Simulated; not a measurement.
# Pb4As2O6Cl4, PBE: a self-consistent calculation at fixed positions

Program: an electronic-structure code (development build), plane waves with its own PAW datasets. The cell is strained, with displaced atoms. It was generated, and needn't be a real material.

## Input

Lengths are in Å, energies in eV and positions fractional. Keys for the starting density, mixing and convergence are left out.

```yaml
crystal:
  lattice:
    - [6.534466, 0.116167, -0.004122]
    - [0.100128, 5.541602, 0.048547]
    - [-0.120059, 0.079622, 9.353658]
  atoms:
    - { symbol: Pb, position: [0.264651, 0.244155, 0.44845] }
    - { symbol: Pb, position: [0.731384, 0.736183, 0.553809] }
    - { symbol: Pb, position: [0.542205, 0.228955, 0.83686] }
    - { symbol: Pb, position: [0.457985, 0.753288, 0.158924] }
    - { symbol: As, position: [0.774628, 0.229178, 0.31055] }
    - { symbol: As, position: [0.222077, 0.745096, 0.678436] }
    - { symbol: O, position: [0.734136, 0.263206, 0.11993] }
    - { symbol: O, position: [0.259659, 0.746065, 0.876137] }
    - { symbol: O, position: [0.601419, 0.023432, 0.337194] }
    - { symbol: O, position: [0.427044, 0.482919, 0.641877] }
    - { symbol: O, position: [0.390044, 0.958908, 0.646951] }
    - { symbol: O, position: [0.591463, 0.461, 0.342846] }
    - { symbol: Cl, position: [0.238023, 0.265758, 0.108929] }
    - { symbol: Cl, position: [0.775379, 0.746376, 0.900823] }
    - { symbol: Cl, position: [0.90736, 0.234518, 0.669093] }
    - { symbol: Cl, position: [0.116237, 0.785178, 0.34647] }
kpoints:
  mp_grid: { grid: [3, 3, 2], shift: [0.5, 0.0, 0.5] }
magnetization:
  spin_polarized: false
scf:
  occupations: { method: fermi_dirac }
  lower_state_search: "off"
hamiltonian:
  pseudopotentials: { kind: paw }
  xc: pbe
basis:
  ecutwfc: 420
```

## Result

- Free energy: -65060.4655 eV per cell, -4066.2791 eV per atom (its zero depends on the PAW datasets)
- Energy extrapolated to zero smearing: -65060.2866 eV per cell
- Valence electrons: 150
- k-points at the start of the run: 9
- Spin: not polarised

Electrons near each atom are the smooth valence density's integral over a sphere (radii in Å: Pb 1.40, As 1.40, O 0.95, Cl 1.28). The spheres may overlap, only waves up to 11 Å⁻¹ are summed, and the values aren't ionic charges.

| Atom | Electrons |
|---|---|
| Pb 1 | 11.77 |
| Pb 2 | 11.73 |
| Pb 3 | 11.73 |
| Pb 4 | 11.73 |
| As 5 | 15.66 |
| As 6 | 15.03 |
| O 7 | 5.52 |
| O 8 | 5.47 |
| O 9 | 5.80 |
| O 10 | 5.59 |
| O 11 | 5.78 |
| O 12 | 5.69 |
| Cl 13 | 6.11 |
| Cl 14 | 6.10 |
| Cl 15 | 6.18 |
| Cl 16 | 6.20 |

Long-wave Fourier components of the smooth valence density, as its integral over the cell times exp(-iG·r), in electrons:

| h k l | d, Å | Re | Im |
|---|---|---|---|
| 0 0 1 | 9.352 | -23.5 | -0.58 |
| 1 0 0 | 6.531 | -29.4 | -0.45 |
| 0 1 0 | 5.538 | 2.85 | -1.28 |
| 1 0 -1 | 5.390 | -20.4 | 0.57 |
| 1 0 1 | 5.320 | 11.6 | 3.41 |
| 0 1 1 | 4.803 | -19.8 | -1.53 |
| 0 1 -1 | 4.729 | 18.5 | 1.48 |
| 0 0 2 | 4.676 | -17.7 | -1.98 |
| 1 1 0 | 4.301 | 18.0 | 1.17 |
| 1 -1 0 | 4.151 | -16.1 | -1.19 |
| 1 1 1 | 3.914 | -4.17 | -0.76 |
| 1 1 -1 | 3.901 | 13.4 | 2.43 |
| 1 0 -2 | 3.827 | 20.1 | -3.21 |
| 1 -1 -1 | 3.825 | -20.0 | 1.81 |

This state isn't known to be the ground state.
